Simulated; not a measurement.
# Co2O4H2Li2Ir6, a composed functional: a self-consistent calculation at fixed positions

Program: an electronic-structure code (development build), plane waves with its own PAW datasets. The cell is a stack of two films. It was generated, and needn't be a real material.

## Input

Lengths are in Å, energies in eV and positions fractional. Keys for the starting density, mixing and convergence are left out.

```yaml
crystal:
  lattice:
    - [2.760956, 0.005685, -0.041268]
    - [-0.721929, -4.64819, 0.047586]
    - [-0.21348, -0.115593, 14.290466]
  atoms:
    - { symbol: Co, position: [0.863902, 0.518042, 0.032785] }
    - { symbol: Co, position: [0.412143, 0.627807, 0.206827] }
    - { symbol: O, position: [0.00222, 0.795091, 0.135404] }
    - { symbol: O, position: [0.546616, 0.897404, 0.307749] }
    - { symbol: O, position: [0.272902, 0.34901, 0.105155] }
    - { symbol: O, position: [0.827652, 0.439194, 0.278635] }
    - { symbol: H, position: [0.150954, 0.077831, 0.122448] }
    - { symbol: H, position: [0.697018, 0.181847, 0.29454] }
    - { symbol: Li, position: [0.547655, 0.77327, 0.444589] }
    - { symbol: Li, position: [0.047074, 0.283565, 0.748454] }
    - { symbol: Ir, position: [0.046093, 0.298001, 0.446033] }
    - { symbol: Ir, position: [0.521009, 0.78668, 0.747735] }
    - { symbol: Ir, position: [0.041557, 0.601103, 0.600152] }
    - { symbol: Ir, position: [0.544365, 0.096753, 0.899357] }
    - { symbol: Ir, position: [0.545454, 0.102232, 0.594392] }
    - { symbol: Ir, position: [0.056, 0.610423, 0.898838] }
kpoints:
  mp_grid: { grid: [7, 4, 2], shift: [0.5, 0.0, 0.5] }
magnetization:
  spin_polarized: false
scf:
  occupations: { method: fermi_dirac }
  lower_state_search: "off"
hamiltonian:
  pseudopotentials: { kind: paw }
  xc:
    exchange: { pbe: { weight: 1.0, kappa: 0.813, mu: 0.1869 } }
    correlation: pbesol
basis:
  ecutwfc: 420
```

## Result

- Free energy: -84337.2835 eV per cell, -5271.0802 eV per atom (its zero depends on the PAW datasets)
- Energy extrapolated to zero smearing: -84337.0949 eV per cell
- Valence electrons: 168
- k-points at the start of the run: 28
- Spin: not polarised

Electrons near each atom are the smooth valence density's integral over a sphere (radii in Å: Co 1.39, O 0.95, H 0.66, Li 1.40, Ir 1.40). The spheres may overlap, only waves up to 11 Å⁻¹ are summed, and the values aren't ionic charges.

| Atom | Electrons |
|---|---|
| Co 1 | 17.99 |
| Co 2 | 17.95 |
| O 3 | 5.73 |
| O 4 | 5.52 |
| O 5 | 5.74 |
| O 6 | 5.66 |
| H 7 | 0.64 |
| H 8 | 0.71 |
| Li 9 | 3.29 |
| Li 10 | 3.41 |
| Ir 11 | 15.84 |
| Ir 12 | 16.16 |
| Ir 13 | 16.17 |
| Ir 14 | 16.04 |
| Ir 15 | 16.16 |
| Ir 16 | 16.53 |

Long-wave Fourier components of the smooth valence density, as its integral over the cell times exp(-iG·r), in electrons:

| h k l | d, Å | Re | Im |
|---|---|---|---|
| 0 0 1 | 14.284 | 7.62 | 11.0 |
| 0 0 2 | 7.142 | 6.85 | -9.01 |
| 0 0 3 | 4.761 | -7.07 | 23.0 |
| 0 1 0 | 4.646 | -26.4 | 14.3 |
| 0 1 1 | 4.439 | -17.5 | 31.0 |
| 0 1 -1 | 4.398 | -12.0 | -3.33 |
| 0 1 2 | 3.923 | 2.48 | -14.9 |
| 0 1 -2 | 3.867 | -18.9 | -37.3 |
| 0 0 4 | 3.571 | -9.26 | 4.68 |
| 0 1 3 | 3.352 | -7.68 | 1.05 |
| 0 1 -3 | 3.299 | 2.62 | -3.17 |
| 0 0 5 | 2.857 | 4.12 | -8.86 |
| 0 1 4 | 2.853 | -15.2 | 6.84 |
| 0 1 -4 | 2.810 | -9.69 | 8.74 |

This state isn't known to be the ground state.
